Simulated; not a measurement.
# LaSi3Ru, PBE: a self-consistent calculation at fixed positions

Program: an electronic-structure code (development build), plane waves with its own PAW datasets. The cell is a known structure type with other elements put in, at an estimated volume. It was generated, and needn't be a real material.

## Input

Lengths are in Å, energies in eV and positions fractional. Keys for the starting density, mixing and convergence are left out.

```yaml
crystal:
  lattice:
    - [0.0, 4.322338, 0.0]
    - [4.322338, 0.0, 0.0]
    - [2.161169, 2.161169, -4.96594]
  atoms:
    - { symbol: La, position: [0.0, 0.0, 0.0] }
    - { symbol: Si, position: [0.7615, 0.2615, 0.477] }
    - { symbol: Si, position: [0.2615, 0.7615, 0.477] }
    - { symbol: Ru, position: [0.6553, 0.6553, 0.6894] }
    - { symbol: Si, position: [0.4112, 0.4112, 0.1776] }
kpoints:
  mp_grid: { grid: [5, 5, 4], shift: [0.0, 0.0, 0.5] }
magnetization:
  spin_polarized: false
scf:
  occupations: { method: fermi_dirac, width: 0.1169 }
  lower_state_search: "off"
hamiltonian:
  pseudopotentials: { kind: paw }
  xc: pbe
basis:
  ecutwfc: 420
```

## Result

- Free energy: -14039.7719 eV per cell, -2807.9544 eV per atom (its zero depends on the PAW datasets)
- Energy extrapolated to zero smearing: -14039.7260 eV per cell
- Valence electrons: 39
- k-points at the start of the run: 30
- Spin: not polarised

Electrons near each atom are the smooth valence density's integral over a sphere (radii in Å: La 1.40, Si 1.40, Ru 1.40). The spheres may overlap, only waves up to 11 Å⁻¹ are summed, and the values aren't ionic charges.

| Atom | Electrons |
|---|---|
| La 1 | 8.24 |
| Si 2 | 3.51 |
| Si 3 | 3.51 |
| Ru 4 | 15.48 |
| Si 5 | 3.47 |

Long-wave Fourier components of the smooth valence density, as its integral over the cell times exp(-iG·r), in electrons:

| h k l | d, Å | Re | Im |
|---|---|---|---|
| 0 0 1 | 4.966 | -1.46 | 9.26 |
| 0 1 0 | 3.963 | -2.42 | 8.89 |
| 0 1 1 | 3.963 | -2.42 | -8.89 |
| 1 0 0 | 3.963 | -2.42 | 8.89 |
| 1 0 1 | 3.963 | -2.42 | -8.89 |
| 1 1 1 | 3.056 | 12.8 | 0.00 |
| 1 -1 0 | 3.056 | 12.8 | 0.00 |
| 0 1 2 | 2.628 | 11.4 | -1.08 |
| 0 1 -1 | 2.628 | 11.4 | 1.08 |
| 1 0 2 | 2.628 | 11.4 | -1.08 |
| 1 0 -1 | 2.628 | 11.4 | 1.08 |
| 1 1 0 | 2.603 | 1.42 | -7.32 |
| 1 1 2 | 2.603 | 1.42 | 7.32 |
| 1 -1 1 | 2.603 | 1.41 | 7.32 |

This state isn't known to be the ground state.
